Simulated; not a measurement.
# Be2Se2SnAuMg, r2SCAN: a self-consistent calculation at fixed positions

Program: an electronic-structure code (development build), plane waves with its own PAW datasets. The cell is a stack of two films. It was generated, and needn't be a real material.

## Input

Lengths are in Å, energies in eV and positions fractional. Keys for the starting density, mixing and convergence are left out.

```yaml
crystal:
  lattice:
    - [4.090063, -0.007602, -0.001494]
    - [2.051616, -3.48726, -0.049303]
    - [-0.003455, 0.129644, 9.356983]
  atoms:
    - { symbol: Be, position: [0.523597, 0.721194, 0.089931] }
    - { symbol: Be, position: [0.819242, 0.076908, 0.337161] }
    - { symbol: Se, position: [0.842084, 0.065006, 0.158349] }
    - { symbol: Se, position: [0.187688, 0.354992, 0.393205] }
    - { symbol: Sn, position: [0.622766, 0.918744, 0.618881] }
    - { symbol: Au, position: [0.022902, 0.143259, 0.737598] }
    - { symbol: Mg, position: [0.339622, 0.518879, 0.852524] }
kpoints:
  mp_grid: { grid: [5, 5, 2], shift: [0.0, 0.5, 0.0] }
magnetization:
  spin_polarized: false
scf:
  occupations: { method: fermi_dirac }
  lower_state_search: "off"
hamiltonian:
  pseudopotentials: { kind: paw }
  xc: r2scan
basis:
  ecutwfc: 500
```

## Result

- Free energy: -32269.1511 eV per cell, -4609.8787 eV per atom (its zero depends on the PAW datasets)
- Energy extrapolated to zero smearing: -32269.1213 eV per cell
- Valence electrons: 79
- k-points at the start of the run: 26
- Spin: not polarised

Electrons near each atom are the smooth valence density's integral over a sphere (radii in Å: Be 1.31, Se 1.40, Sn 1.40, Au 1.40, Mg 1.40). The spheres may overlap, only waves up to 11 Å⁻¹ are summed, and the values aren't ionic charges.

| Atom | Electrons |
|---|---|
| Be 1 | 1.52 |
| Be 2 | 3.18 |
| Se 3 | 15.45 |
| Se 4 | 15.15 |
| Sn 5 | 12.52 |
| Au 6 | 18.29 |
| Mg 7 | 9.17 |

Long-wave Fourier components of the smooth valence density, as its integral over the cell times exp(-iG·r), in electrons:

| h k l | d, Å | Re | Im |
|---|---|---|---|
| 0 0 1 | 9.354 | -8.37 | 9.74 |
| 0 0 2 | 4.677 | -19.2 | -4.26 |
| 1 1 0 | 3.533 | 1.74 | 6.22 |
| 1 0 0 | 3.521 | 13.2 | -2.16 |
| 0 1 0 | 3.482 | 12.9 | -18.8 |
| 1 1 -1 | 3.321 | 10.1 | 0.21 |
| 1 0 1 | 3.310 | 5.29 | 2.44 |
| 0 1 -1 | 3.294 | 3.64 | 1.27 |
| 1 1 1 | 3.289 | 34.4 | 5.54 |
| 1 0 -1 | 3.281 | -4.14 | 8.34 |
| 0 1 1 | 3.234 | -2.93 | 5.59 |
| 0 0 3 | 3.118 | -4.37 | -14.9 |
| 1 1 -2 | 2.839 | -10.8 | 12.8 |
| 1 0 2 | 2.832 | 15.9 | -2.97 |

This state isn't known to be the ground state.
